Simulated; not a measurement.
# TaPtLiSn, PBE with spin-orbit coupling: a self-consistent calculation at fixed positions

Program: an electronic-structure code (development build), plane waves with its own PAW datasets. The cell is a known structure type with other elements put in, then strained and with its atoms displaced. It was generated, and needn't be a real material.

## Input

Lengths are in Å, energies in eV and positions fractional. Keys for the starting density, mixing and convergence are left out.

```yaml
crystal:
  lattice:
    - [-0.017624, 3.092819, 3.29609]
    - [3.190605, -0.031964, 3.31043]
    - [3.146631, 3.063185, 0.01201]
  atoms:
    - { symbol: Ta, position: [0.531848, 0.49569, 0.469891] }
    - { symbol: Pt, position: [0.243401, 0.240134, 0.247276] }
    - { symbol: Li, position: [0.772138, 0.751891, 0.744548] }
    - { symbol: Sn, position: [0.988294, 0.003599, 0.984659] }
kpoints:
  mp_grid: { grid: [5, 5, 5], shift: [0.5, 0.0, 0.5] }
magnetization:
  noncollinear: true
  spin_orbit: true
scf:
  occupations: { method: fermi_dirac }
hamiltonian:
  pseudopotentials: { kind: paw_fr }
  xc: pbe
basis:
  ecutwfc: 420
```

## Result

- Free energy: -28743.6638 eV per cell, -7185.9160 eV per atom (its zero depends on the PAW datasets)
- Energy extrapolated to zero smearing: -28743.5839 eV per cell
- Valence electrons: 48
- k-points at the start of the run: 63
- Spin: spinor wavefunctions, with every site's spin moment under 0.01 μB

Electrons near each atom are the smooth valence density's integral over a sphere (radii in Å: Ta 1.40, Pt 1.40, Li 1.40, Sn 1.40). The spheres may overlap, only waves up to 11 Å⁻¹ are summed, and the values aren't ionic charges.

| Atom | Electrons |
|---|---|
| Ta 1 | 11.19 |
| Pt 2 | 17.23 |
| Li 3 | 3.21 |
| Sn 4 | 12.48 |

Long-wave Fourier components of the smooth valence density, as its integral over the cell times exp(-iG·r), in electrons:

| h k l | d, Å | Re | Im |
|---|---|---|---|
| 0 1 0 | 3.715 | 2.27 | -11.1 |
| 1 0 0 | 3.693 | 2.42 | -8.32 |
| 1 1 1 | 3.663 | -0.41 | 11.8 |
| 0 0 1 | 3.646 | 1.73 | -11.2 |
| 1 1 0 | 3.297 | 2.27 | -1.75 |
| 0 1 1 | 3.177 | 2.01 | 1.21 |
| 1 0 1 | 3.094 | 1.96 | 0.89 |
| 1 2 1 | 2.297 | 20.0 | 2.20 |
| 1 0 -1 | 2.279 | 19.6 | -1.87 |
| 0 1 -1 | 2.257 | 19.5 | -1.13 |
| 2 1 1 | 2.255 | 19.3 | 1.39 |
| 1 -1 0 | 2.238 | 19.3 | -0.73 |
| 1 1 2 | 2.195 | 18.5 | 3.13 |
| 1 2 0 | 1.978 | 0.52 | 5.24 |

This state isn't known to be the ground state.
